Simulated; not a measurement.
# Mo2Ta2N2, LDA: a self-consistent calculation at fixed positions

Program: an electronic-structure code (development build), plane waves with its own PAW datasets. The cell matches entry 1525430 of the Crystallography Open Database, at 1.032 times its volume per atom.

## Input

Lengths are in Å, energies in eV and positions fractional. Keys for the starting density, mixing and convergence are left out.

```yaml
crystal:
  lattice:
    - [3.113566, 0.0, 0.0]
    - [0.0, 3.113566, 0.0]
    - [0.0, 0.0, 7.882446]
  atoms:
    - { symbol: Mo, position: [0.0, 0.5, 0.9], spin: 2, spin_axis: [-0.3129, 0.6715, -0.6717] }
    - { symbol: Mo, position: [0.5, 0.0, 0.1], spin: 2, spin_axis: [-0.94832, 0.31648, 0.0232] }
    - { symbol: Ta, position: [0.0, 0.5, 0.335] }
    - { symbol: Ta, position: [0.5, 0.0, 0.665] }
    - { symbol: "N", position: [0.0, 0.5, 0.617] }
    - { symbol: "N", position: [0.5, 0.0, 0.383] }
kpoints:
  mp_grid: { grid: [6, 6, 3], shift: [0.0, 0.0, 0.0] }
magnetization:
  noncollinear: true
  spin_orbit: false
scf:
  occupations: { method: fermi_dirac }
hamiltonian:
  pseudopotentials: { kind: paw }
  xc: lda
basis:
  ecutwfc: 420
```

## Result

- Free energy: -29803.8990 eV per cell, -4967.3165 eV per atom (its zero depends on the PAW datasets)
- Energy extrapolated to zero smearing: -29803.8599 eV per cell
- Valence electrons: 64
- k-points at the start of the run: 20
- Spin: spinor wavefunctions, with every site's spin moment under 0.01 μB

Electrons near each atom are the smooth valence density's integral over a sphere (radii in Å: Mo 1.40, Ta 1.40, N 1.02). The spheres may overlap, only waves up to 11 Å⁻¹ are summed, and the values aren't ionic charges.

| Atom | Electrons |
|---|---|
| Mo 1 | 12.90 |
| Mo 2 | 12.90 |
| Ta 3 | 11.46 |
| Ta 4 | 11.46 |
| N 5 | 5.02 |
| N 6 | 5.02 |

Long-wave Fourier components of the smooth valence density, as its integral over the cell times exp(-iG·r), in electrons:

| h k l | d, Å | Re | Im |
|---|---|---|---|
| 0 0 1 | 7.882 | 1.88 | 0.00 |
| 0 0 2 | 3.941 | -1.37 | 0.00 |
| 0 1 1 | 2.896 | 0.00 | -2.24 |
| 0 1 -1 | 2.896 | 0.00 | 2.24 |
| 1 0 1 | 2.896 | 0.00 | 2.24 |
| 1 0 -1 | 2.896 | 0.00 | -2.24 |
| 0 0 3 | 2.627 | 10.3 | 0.00 |
| 0 1 2 | 2.443 | 0.00 | -14.5 |
| 0 1 -2 | 2.443 | 0.00 | 14.5 |
| 1 0 2 | 2.443 | 0.00 | 14.5 |
| 1 0 -2 | 2.443 | 0.00 | -14.5 |
| 1 1 0 | 2.202 | -23.3 | 0.00 |
| 1 -1 0 | 2.202 | -23.3 | 0.00 |
| 1 1 1 | 2.120 | -0.36 | 0.00 |

This state isn't known to be the ground state.
